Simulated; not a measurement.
# BePtLiHf, HSE06: a self-consistent calculation at fixed positions

Program: an electronic-structure code (development build), plane waves with its own PAW datasets. The cell is a known structure type with other elements put in, then strained and with its atoms displaced. It was generated, and needn't be a real material.

## Input

Lengths are in Å, energies in eV and positions fractional. Keys for the starting density, mixing and convergence are left out.

```yaml
crystal:
  lattice:
    - [-0.065746, 2.912048, 2.928321]
    - [2.952732, -0.155544, 3.018119]
    - [2.945182, 2.994296, -0.147994]
  atoms:
    - { symbol: Be, position: [0.448524, 0.490074, 0.515352] }
    - { symbol: Pt, position: [0.204419, 0.248084, 0.288685] }
    - { symbol: Li, position: [0.735534, 0.704644, 0.798386] }
    - { symbol: Hf, position: [0.9908, 0.016835, 0.944089] }
kpoints:
  mp_grid: { grid: [4, 3, 3], shift: [0, 0, 0] }
magnetization:
  spin_polarized: false
scf:
  occupations: { method: methfessel_paxton, width: 0.0466 }
hamiltonian:
  pseudopotentials: { kind: paw }
  xc: hse06
basis:
  ecutwfc: 420
```

## Result

The hybrid ran on the mesh above. Its free energy and density were then corrected to a 5×5×5 mesh, by adding the change that a PBE run showed between the two meshes.

- Free energy: -28545.4531 eV per cell, -7136.3633 eV per atom (its zero depends on the PAW datasets)
- Valence electrons: 49
- k-points at the start of the run: 19
- Spin: not polarised

Electrons near each atom are the smooth valence density's integral over a sphere (radii in Å: Be 1.31, Pt 1.40, Li 1.40, Hf 1.40). The spheres may overlap, only waves up to 11 Å⁻¹ are summed, and the values aren't ionic charges.

| Atom | Electrons |
|---|---|
| Be 1 | 1.90 |
| Pt 2 | 17.43 |
| Li 3 | 3.34 |
| Hf 4 | 24.31 |

Long-wave Fourier components of the smooth valence density, as its integral over the cell times exp(-iG·r), in electrons:

| h k l | d, Å | Re | Im |
|---|---|---|---|
| 0 1 0 | 3.580 | 17.8 | -12.7 |
| 0 0 1 | 3.568 | 14.7 | -3.46 |
| 1 0 0 | 3.445 | 21.4 | -8.86 |
| 1 1 1 | 3.345 | 16.5 | 15.2 |
| 1 1 0 | 3.040 | 5.76 | -4.57 |
| 1 0 1 | 3.023 | 3.80 | 7.03 |
| 0 1 1 | 2.981 | 4.96 | 6.68 |
| 0 1 -1 | 2.233 | 20.9 | -3.19 |
| 1 0 -1 | 2.151 | 20.2 | 0.42 |
| 1 -1 0 | 2.150 | 21.4 | 3.78 |
| 1 2 1 | 2.107 | 20.9 | 3.59 |
| 1 1 2 | 2.096 | 18.4 | 6.19 |
| 2 1 1 | 2.064 | 19.5 | 6.97 |
| 1 1 -1 | 1.876 | 12.3 | -7.95 |

This state isn't known to be the ground state.
